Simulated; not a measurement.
# Se2K, PBEsol: a self-consistent calculation at fixed positions

Program: an electronic-structure code (development build), plane waves with its own PAW datasets. The system is an isolated atom, molecule or cluster in a periodic box.

## Input

Lengths are in Å, energies in eV and positions fractional. Keys for the starting density, mixing and convergence are left out.

```yaml
crystal:
  lattice:
    - [11.133478, 0.0, 0.0]
    - [0.0, 10.017959, 0.0]
    - [0.0, 0.0, 11.931665]
  atoms:
    - { symbol: Se, position: [0.616523364, 0.573822495, 0.357823374] }
    - { symbol: K, position: [0.383476636, 0.435682559, 0.418759052] }
    - { symbol: Se, position: [0.509772209, 0.426177505, 0.642176626] }
kpoints:
  mp_grid: { grid: [1, 1, 1], shift: [0.0, 0.0, 0.0] }
magnetization:
  spin_polarized: false
scf:
  occupations: { method: fermi_dirac }
  lower_state_search: "off"
hamiltonian:
  pseudopotentials: { kind: paw }
  xc: pbesol
basis:
  ecutwfc: 420
```

## Result

- Free energy: -12361.1511 eV per cell, -4120.3837 eV per atom (its zero depends on the PAW datasets)
- Energy extrapolated to zero smearing: -12360.9481 eV per cell
- Valence electrons: 41
- k-points at the start of the run: 1
- Spin: not polarised

Electrons near each atom are the smooth valence density's integral over a sphere (radii in Å: Se 1.40, K 1.40). The spheres may overlap, only waves up to 11 Å⁻¹ are summed, and the values aren't ionic charges.

| Atom | Electrons |
|---|---|
| Se 1 | 14.60 |
| K 2 | 7.84 |
| Se 3 | 14.60 |

Long-wave Fourier components of the smooth valence density, as its integral over the cell times exp(-iG·r), in electrons:

| h k l | d, Å | Re | Im |
|---|---|---|---|
| 0 0 1 | 11.932 | -26.9 | -3.93 |
| 1 0 0 | 11.133 | -33.4 | 6.12 |
| 0 1 0 | 10.018 | -35.2 | -3.12 |
| 1 0 1 | 8.140 | 26.4 | -2.62 |
| 1 0 -1 | 8.140 | 17.1 | -2.30 |
| 0 1 1 | 7.672 | 32.2 | 6.10 |
| 0 1 -1 | 7.672 | 14.1 | -0.82 |
| 1 1 0 | 7.447 | 22.7 | -1.17 |
| 1 -1 0 | 7.447 | 34.8 | -9.05 |
| 1 1 1 | 6.317 | -26.3 | 3.74 |
| 1 1 -1 | 6.317 | -2.80 | -5.62 |
| 1 -1 1 | 6.317 | -19.1 | 0.40 |
| 1 -1 -1 | 6.317 | -26.7 | 9.49 |
| 0 0 2 | 5.966 | -2.27 | 6.18 |

This state isn't known to be the ground state.
